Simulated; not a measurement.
# S8Zn2In4, PBE: a self-consistent calculation at fixed positions

Program: an electronic-structure code (development build), plane waves with its own PAW datasets. The cell is a slab in vacuum. It was generated, and needn't be a real material.

## Input

Lengths are in Å, energies in eV and positions fractional. Keys for the starting density, mixing and convergence are left out.

```yaml
crystal:
  lattice:
    - [3.773021, 0.0, 0.0]
    - [-1.834495, 3.241312, 0.0]
    - [0.0, 0.0, 37.056882]
  atoms:
    - { symbol: S, position: [0.356443, 0.66882, 0.12486] }
    - { symbol: S, position: [0.051225, 0.00828, 0.442267] }
    - { symbol: S, position: [0.012658, 0.97015, 0.283243] }
    - { symbol: S, position: [0.725576, 0.35144, 0.606618] }
    - { symbol: S, position: [0.671682, 0.31337, 0.20165] }
    - { symbol: S, position: [0.334404, 0.680391, 0.524848] }
    - { symbol: S, position: [0.992366, 0.992551, 0.039246] }
    - { symbol: S, position: [0.653285, 0.33415, 0.360725] }
    - { symbol: Zn, position: [0.374405, 0.728371, 0.058511] }
    - { symbol: Zn, position: [0.056414, 0.068315, 0.383139] }
    - { symbol: In, position: [0.973917, 0.958183, 0.167097] }
    - { symbol: In, position: [0.770902, 0.45114, 0.489131] }
    - { symbol: In, position: [0.730598, 0.408445, 0.267712] }
    - { symbol: In, position: [0.358661, 0.645225, 0.588033] }
kpoints:
  mp_grid: { grid: [6, 6, 1], shift: [0.5, 0.0, 0.0] }
magnetization:
  spin_polarized: false
scf:
  occupations: { method: fermi_dirac }
  lower_state_search: "off"
hamiltonian:
  pseudopotentials: { kind: paw }
  xc: pbe
basis:
  ecutwfc: 420
```

## Result

- Free energy: -36247.0041 eV per cell, -2589.0717 eV per atom (its zero depends on the PAW datasets)
- Energy extrapolated to zero smearing: -36246.9540 eV per cell
- Valence electrons: 124
- k-points at the start of the run: 18
- Spin: not polarised

Electrons near each atom are the smooth valence density's integral over a sphere (radii in Å: S 1.32, Zn 1.40, In 1.40). The spheres may overlap, only waves up to 11 Å⁻¹ are summed, and the values aren't ionic charges.

| Atom | Electrons |
|---|---|
| S 1 | 5.30 |
| S 2 | 5.34 |
| S 3 | 6.03 |
| S 4 | 5.72 |
| S 5 | 5.51 |
| S 6 | 5.58 |
| S 7 | 5.40 |
| S 8 | 5.43 |
| Zn 9 | 11.55 |
| Zn 10 | 11.67 |
| In 11 | 11.51 |
| In 12 | 11.53 |
| In 13 | 12.19 |
| In 14 | 12.02 |

Long-wave Fourier components of the smooth valence density, as its integral over the cell times exp(-iG·r), in electrons:

| h k l | d, Å | Re | Im |
|---|---|---|---|
| 0 0 1 | 37.057 | -26.0 | -49.7 |
| 0 0 2 | 18.528 | 14.8 | -21.4 |
| 0 0 3 | 12.352 | -8.59 | 1.81 |
| 0 0 4 | 9.264 | -2.62 | -15.7 |
| 0 0 5 | 7.411 | 9.51 | -6.16 |
| 0 0 6 | 6.176 | -8.28 | -6.43 |
| 0 0 7 | 5.294 | -1.79 | -15.3 |
| 0 0 8 | 4.632 | 8.07 | -9.49 |
| 0 0 9 | 4.117 | -47.9 | -22.5 |
| 0 0 10 | 3.706 | 1.39 | 32.5 |
| 0 0 11 | 3.369 | -3.46 | 1.19 |
| 1 0 0 | 3.284 | 6.93 | 4.07 |
| 1 0 1 | 3.271 | 5.89 | -20.9 |
| 1 0 -1 | 3.271 | -13.0 | 5.62 |

This state isn't known to be the ground state.
